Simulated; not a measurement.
# CuEuO2, a composed functional: a self-consistent calculation at fixed positions

Program: an electronic-structure code (development build), plane waves with its own PAW datasets. The cell matches entry 9008173 of the Crystallography Open Database, at 0.964 times its volume per atom.

## Input

Lengths are in Å, energies in eV and positions fractional. Keys for the starting density, mixing and convergence are left out.

```yaml
crystal:
  lattice:
    - [1.79288436, 1.03512154, 5.62066777]
    - [-1.79288436, 1.03512154, 5.62066777]
    - [0.0, -2.07024308, 5.62066777]
  atoms:
    - { symbol: Cu, position: [0.0, 0.0, 0.0], spin: 1.0 }
    - { symbol: Eu, position: [0.5, 0.5, 0.5], spin: 7.0 }
    - { symbol: O, position: [0.108, 0.108, 0.108] }
    - { symbol: O, position: [0.892, 0.892, 0.892] }
kpoints:
  mp_grid: { grid: [6, 6, 6], shift: [0, 0, 0] }
magnetization:
  spin_polarized: true
scf:
  occupations: { method: fermi_dirac, width: 0.0904 }
hamiltonian:
  pseudopotentials: { kind: paw }
  xc:
    exchange: pbe
    correlation: pbe
    exx: { coeff: 0.445, omega: 0.172 }
basis:
  ecutwfc: 420
```

## Result

- Free energy: -16532.1748 eV per cell, -4133.0437 eV per atom (its zero depends on the PAW datasets)
- Energy extrapolated to zero smearing: -16532.1748 eV per cell
- Valence electrons: 48
- k-points at the start of the run: 32
- Spin: collinear
- Total spin moment of the cell: about 6.0 μB

Electrons near each atom are the smooth valence density's integral over a sphere (radii in Å: Cu 1.40, Eu 1.40, O 0.95). The spheres may overlap, only waves up to 11 Å⁻¹ are summed, and the values aren't ionic charges. The spin moments are the program's own, from other spheres that don't overlap.

| Atom | Electrons | Spin moment, μB |
|---|---|---|
| Cu 1 | 19.11 | -0.01 |
| Eu 2 | 14.73 | 5.89 |
| O 3 | 5.82 | -0.03 |
| O 4 | 5.82 | -0.03 |

Long-wave Fourier components of the smooth valence density, as its integral over the cell times exp(-iG·r), in electrons:

| h k l | d, Å | Re | Im |
|---|---|---|---|
| 1 1 1 | 5.621 | -1.55 | 0.00 |
| 1 0 0 | 3.054 | 12.3 | 0.00 |
| 0 0 1 | 3.054 | 12.3 | 0.00 |
| 0 1 0 | 3.054 | 12.3 | 0.00 |
| 1 0 1 | 2.914 | 25.6 | 0.00 |
| 0 1 1 | 2.914 | 25.6 | 0.00 |
| 1 1 0 | 2.914 | 25.6 | 0.00 |
| 2 2 2 | 2.810 | 18.0 | 0.00 |
| 2 1 1 | 2.500 | 14.1 | 0.00 |
| 1 1 2 | 2.500 | 14.1 | 0.00 |
| 1 2 1 | 2.500 | 14.1 | 0.00 |
| 2 1 2 | 2.284 | -1.53 | 0.00 |
| 2 2 1 | 2.284 | -1.53 | 0.00 |
| 1 2 2 | 2.284 | -1.53 | 0.00 |

This state isn't known to be the ground state.
